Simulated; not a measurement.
# La2Ho4, r2SCAN +U: a self-consistent calculation at fixed positions

Program: an electronic-structure code (development build), plane waves with its own PAW datasets. The cell is a known structure type with other elements put in, at an estimated volume. It was generated, and needn't be a real material.

## Input

Lengths are in Å, energies in eV and positions fractional. Keys for the starting density, mixing and convergence are left out.

```yaml
crystal:
  lattice:
    - [0.0, 4.30187022, 4.30187022]
    - [4.30187022, 0.0, 4.30187022]
    - [4.30187022, 4.30187022, 0.0]
  atoms:
    - { symbol: La, position: [0.0, 0.0, 0.0], spin: 0.0 }
    - { symbol: La, position: [0.25, 0.25, 0.25], spin: 0.0 }
    - { symbol: Ho, position: [0.625, 0.625, 0.625], spin: 4.0 }
    - { symbol: Ho, position: [0.125, 0.625, 0.625], spin: -4.0 }
    - { symbol: Ho, position: [0.625, 0.625, 0.125], spin: 4.0 }
    - { symbol: Ho, position: [0.625, 0.125, 0.625], spin: -4.0 }
kpoints:
  mp_grid: { grid: [4, 4, 4], shift: [0.0, 0.0, 0.0] }
magnetization:
  spin_polarized: true
scf:
  occupations: { method: gaussian, width: 0.0206 }
hamiltonian:
  pseudopotentials: { kind: paw }
  xc: r2scan
  hubbard:
    projectors: all-electron-ortho-atomic
    sites: [{ species: Ho, l: f, u_eff: 4.45 }]
basis:
  ecutwfc: 500
```

## Result

- Free energy: -57853.0845 eV per cell, -9642.1808 eV per atom (its zero depends on the PAW datasets)
- Energy extrapolated to zero smearing: -57853.0839 eV per cell
- Valence electrons: 106
- k-points at the start of the run: 18
- Spin: collinear
- Total spin moment of the cell: about 1.2 μB

Electrons near each atom are the smooth valence density's integral over a sphere (radii in Å: La 1.40, Ho 1.40). The spheres may overlap, only waves up to 11 Å⁻¹ are summed, and the values aren't ionic charges. The spin moments are the program's own, from other spheres that don't overlap.

| Atom | Electrons | Spin moment, μB |
|---|---|---|
| La 1 | 8.35 | 0.20 |
| La 2 | 8.35 | 0.20 |
| Ho 3 | 19.12 | 4.25 |
| Ho 4 | 19.13 | -4.13 |
| Ho 5 | 19.12 | 4.25 |
| Ho 6 | 19.13 | -4.13 |

Long-wave Fourier components of the smooth valence density, as its integral over the cell times exp(-iG·r), in electrons:

| h k l | d, Å | Re | Im |
|---|---|---|---|
| 0 0 1 | 4.967 | -17.3 | 17.3 |
| 0 1 0 | 4.967 | -17.3 | 17.3 |
| 1 0 0 | 4.967 | -17.3 | 17.3 |
| 1 1 1 | 4.967 | -17.3 | -17.3 |
| 1 2 1 | 3.042 | 8.26 | 0.00 |
| 2 1 1 | 3.042 | 8.26 | 0.00 |
| 0 1 -1 | 3.042 | 8.26 | 0.00 |
| 1 0 -1 | 3.042 | 8.26 | 0.00 |
| 1 1 2 | 3.042 | 8.28 | 0.00 |
| 1 -1 0 | 3.042 | 8.26 | 0.00 |
| 0 1 2 | 2.594 | 19.8 | 19.8 |
| 0 2 1 | 2.594 | 19.9 | 19.9 |
| 1 0 2 | 2.594 | 19.8 | 19.8 |
| 1 1 -1 | 2.594 | 19.9 | -19.9 |

A later search on this cell and these settings reached a lower state, so the state above isn't the ground state. An open f shell has many self-consistent states, and a run often ends in a higher one.
